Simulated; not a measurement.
# BaMg2Li2Si2, PBE with spin-orbit coupling: a self-consistent calculation at fixed positions

Program: an electronic-structure code (development build), plane waves with its own PAW datasets. The cell is strained, with displaced atoms. It was generated, and needn't be a real material.

## Input

Lengths are in Å, energies in eV and positions fractional. Keys for the starting density, mixing and convergence are left out.

```yaml
crystal:
  lattice:
    - [2.310617, 4.003824, 0.002242]
    - [-2.311729, 4.004466, 0.000939]
    - [-2.308887, 1.338517, 8.769263]
  atoms:
    - { symbol: Ba, position: [0.9787, 0.988201, 0.993931] }
    - { symbol: Mg, position: [0.858216, 0.26613, 0.597351] }
    - { symbol: Mg, position: [0.097851, 0.74241, 0.425338] }
    - { symbol: Li, position: [0.436597, 0.111846, 0.285665] }
    - { symbol: Li, position: [0.549742, 0.883508, 0.711815] }
    - { symbol: Si, position: [0.782861, 0.478341, 0.269049] }
    - { symbol: Si, position: [0.262297, 0.521895, 0.720767] }
kpoints:
  mp_grid: { grid: [5, 5, 2], shift: [0.5, 0.0, 0.5] }
magnetization:
  noncollinear: true
  spin_orbit: true
scf:
  occupations: { method: fermi_dirac }
hamiltonian:
  pseudopotentials: { kind: paw_fr }
  xc: pbe
basis:
  ecutwfc: 420
```

## Result

- Free energy: -11484.9747 eV per cell, -1640.7107 eV per atom (its zero depends on the PAW datasets)
- Energy extrapolated to zero smearing: -11484.9558 eV per cell
- Valence electrons: 44
- k-points at the start of the run: 25
- Spin: spinor wavefunctions, with every site's spin moment under 0.01 μB

Electrons near each atom are the smooth valence density's integral over a sphere (radii in Å: Ba 1.40, Mg 1.40, Li 1.40, Si 1.40). The spheres may overlap, only waves up to 11 Å⁻¹ are summed, and the values aren't ionic charges.

| Atom | Electrons |
|---|---|
| Ba 1 | 7.35 |
| Mg 2 | 8.94 |
| Mg 3 | 8.94 |
| Li 4 | 2.76 |
| Li 5 | 2.77 |
| Si 6 | 3.12 |
| Si 7 | 3.22 |

Long-wave Fourier components of the smooth valence density, as its integral over the cell times exp(-iG·r), in electrons:

| h k l | d, Å | Re | Im |
|---|---|---|---|
| 0 0 1 | 8.769 | -9.94 | 1.40 |
| 0 0 2 | 4.385 | 4.67 | -1.01 |
| 0 1 1 | 3.958 | 10.8 | -0.41 |
| 1 1 0 | 3.958 | 11.2 | 1.89 |
| 1 0 0 | 3.958 | 12.8 | 2.01 |
| 1 1 1 | 3.831 | 1.11 | 1.73 |
| 0 1 0 | 3.830 | 3.07 | 0.44 |
| 1 0 -1 | 3.829 | -0.77 | 0.35 |
| 1 0 1 | 3.421 | -7.87 | -0.63 |
| 0 1 2 | 3.420 | -7.73 | 3.10 |
| 1 1 -1 | 3.419 | -7.15 | -2.44 |
| 1 1 2 | 3.188 | 1.13 | 1.36 |
| 0 1 -1 | 3.186 | -0.23 | -0.13 |
| 1 0 -2 | 3.184 | 3.38 | -0.86 |

This state isn't known to be the ground state.
